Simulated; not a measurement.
# H4NiNa2Dy2Co4, PBE: a self-consistent calculation at fixed positions

Program: an electronic-structure code (development build), plane waves with its own PAW datasets. The cell is a stack of two films. It was generated, and needn't be a real material.

## Input

Lengths are in Å, energies in eV and positions fractional. Keys for the starting density, mixing and convergence are left out.

```yaml
crystal:
  lattice:
    - [5.009331, -0.134576, 0.045682]
    - [-2.509906, 4.490087, -0.041471]
    - [0.084308, -0.041312, 8.90346]
  atoms:
    - { symbol: H, position: [0.716663, 0.441692, 0.285978] }
    - { symbol: H, position: [0.361645, 0.019069, 0.345021] }
    - { symbol: H, position: [0.482329, 0.802657, 0.105287] }
    - { symbol: H, position: [0.931338, 0.279222, 0.099449] }
    - { symbol: Ni, position: [0.624795, 0.167159, 0.207135] }
    - { symbol: Na, position: [0.985973, 0.819201, 0.096271] }
    - { symbol: Na, position: [0.275617, 0.51826, 0.299241] }
    - { symbol: Dy, position: [0.754841, 0.917421, 0.762033] }
    - { symbol: Dy, position: [0.364592, 0.214999, 0.858119] }
    - { symbol: Co, position: [0.710017, 0.406226, 0.600511] }
    - { symbol: Co, position: [0.250931, 0.436316, 0.583183] }
    - { symbol: Co, position: [0.048201, 0.576678, 0.810839] }
    - { symbol: Co, position: [0.247263, 0.943514, 0.570501] }
kpoints:
  mp_grid: { grid: [4, 4, 2], shift: [0.0, 0.5, 0.0] }
magnetization:
  spin_polarized: false
scf:
  occupations: { method: fermi_dirac }
  lower_state_search: "off"
hamiltonian:
  pseudopotentials: { kind: paw }
  xc: pbe
basis:
  ecutwfc: 420
```

## Result

- Free energy: -50579.9357 eV per cell, -3890.7643 eV per atom (its zero depends on the PAW datasets)
- Energy extrapolated to zero smearing: -50579.0499 eV per cell
- Valence electrons: 148
- k-points at the start of the run: 16
- Spin: not polarised

Electrons near each atom are the smooth valence density's integral over a sphere (radii in Å: H 0.66, Ni 1.38, Na 1.40, Dy 1.40, Co 1.39). The spheres may overlap, only waves up to 11 Å⁻¹ are summed, and the values aren't ionic charges.

| Atom | Electrons |
|---|---|
| H 1 | 0.73 |
| H 2 | 0.62 |
| H 3 | 0.60 |
| H 4 | 0.63 |
| Ni 5 | 17.89 |
| Na 6 | 8.35 |
| Na 7 | 8.37 |
| Dy 8 | 18.08 |
| Dy 9 | 18.10 |
| Co 10 | 16.62 |
| Co 11 | 16.57 |
| Co 12 | 16.59 |
| Co 13 | 16.50 |

Long-wave Fourier components of the smooth valence density, as its integral over the cell times exp(-iG·r), in electrons:

| h k l | d, Å | Re | Im |
|---|---|---|---|
| 0 0 1 | 8.902 | -13.1 | 40.6 |
| 0 0 2 | 4.451 | -26.3 | -21.4 |
| 0 1 0 | 4.421 | -4.26 | -15.8 |
| 1 -1 0 | 4.411 | -13.4 | -19.3 |
| 1 0 0 | 4.307 | -4.83 | -10.8 |
| 1 -1 1 | 3.985 | 7.87 | 9.67 |
| 0 1 -1 | 3.973 | 19.0 | 8.35 |
| 0 1 1 | 3.946 | 8.37 | -3.60 |
| 1 -1 -1 | 3.921 | -2.62 | -15.3 |
| 1 0 1 | 3.895 | 12.5 | 23.7 |
| 1 0 -1 | 3.859 | -1.65 | 1.08 |
| 1 -1 2 | 3.166 | 2.15 | -8.69 |
| 0 1 -2 | 3.150 | -3.05 | 4.42 |
| 0 1 2 | 3.124 | -5.17 | 0.20 |

This state isn't known to be the ground state.
